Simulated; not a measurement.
# Cs2Hg2F5, PBEsol: a self-consistent calculation at fixed positions

Program: an electronic-structure code (development build), plane waves with its own PAW datasets. The cell is a crystal's, with a point defect. It was generated, and needn't be a real material.

## Input

Lengths are in Å, energies in eV and positions fractional. Keys for the starting density, mixing and convergence are left out.

```yaml
crystal:
  lattice:
    - [4.558701, -0.016799, -4.554553]
    - [-0.008241, 4.54551, 0.008558]
    - [4.577962, 0.000317, 4.573813]
  atoms:
    - { symbol: Cs, position: [0.96923, 0.992928, 0.008163] }
    - { symbol: Cs, position: [0.486155, 0.983334, 0.488771] }
    - { symbol: Hg, position: [0.95881, 0.453483, 0.496433] }
    - { symbol: Hg, position: [0.501245, 0.487763, 0.013865] }
    - { symbol: F, position: [0.260776, 0.463602, 0.780815] }
    - { symbol: F, position: [0.815098, 0.53445, 0.215749] }
    - { symbol: F, position: [0.988398, 0.019931, 0.48706] }
    - { symbol: F, position: [0.550208, 0.972094, 0.988466] }
    - { symbol: F, position: [0.763515, 0.464855, 0.746588] }
kpoints:
  mp_grid: { grid: [3, 4, 3], shift: [0.0, 0.0, 0.0] }
magnetization:
  spin_polarized: false
scf:
  occupations: { method: fermi_dirac }
  lower_state_search: "off"
hamiltonian:
  pseudopotentials: { kind: paw }
  xc: pbesol
basis:
  ecutwfc: 420
```

## Result

- Free energy: -42511.1717 eV per cell, -4723.4635 eV per atom (its zero depends on the PAW datasets)
- Energy extrapolated to zero smearing: -42511.1461 eV per cell
- Valence electrons: 93
- k-points at the start of the run: 19
- Spin: not polarised

Electrons near each atom are the smooth valence density's integral over a sphere (radii in Å: Cs 1.40, Hg 1.40, F 0.96). The spheres may overlap, only waves up to 11 Å⁻¹ are summed, and the values aren't ionic charges.

| Atom | Electrons |
|---|---|
| Cs 1 | 6.72 |
| Cs 2 | 6.67 |
| Hg 3 | 18.78 |
| Hg 4 | 18.50 |
| F 5 | 6.63 |
| F 6 | 6.68 |
| F 7 | 6.70 |
| F 8 | 6.65 |
| F 9 | 6.69 |

Long-wave Fourier components of the smooth valence density, as its integral over the cell times exp(-iG·r), in electrons:

| h k l | d, Å | Re | Im |
|---|---|---|---|
| 0 0 1 | 6.471 | 2.70 | 3.97 |
| 1 0 0 | 6.444 | 2.45 | 14.1 |
| 1 0 1 | 4.568 | -27.0 | -3.18 |
| 1 0 -1 | 4.564 | -38.4 | 1.08 |
| 0 1 0 | 4.545 | -26.5 | -6.17 |
| 1 -1 0 | 3.724 | -0.63 | -1.87 |
| 0 1 1 | 3.720 | 0.87 | -0.30 |
| 0 1 -1 | 3.719 | -6.42 | 9.49 |
| 1 1 0 | 3.705 | -1.54 | -10.6 |
| 0 0 2 | 3.236 | 28.1 | -0.37 |
| 1 -1 1 | 3.228 | 17.1 | -0.22 |
| 1 -1 -1 | 3.227 | 28.2 | 1.10 |
| 2 0 0 | 3.222 | 26.3 | 11.5 |
| 1 1 1 | 3.216 | 14.3 | 11.9 |

This state isn't known to be the ground state.
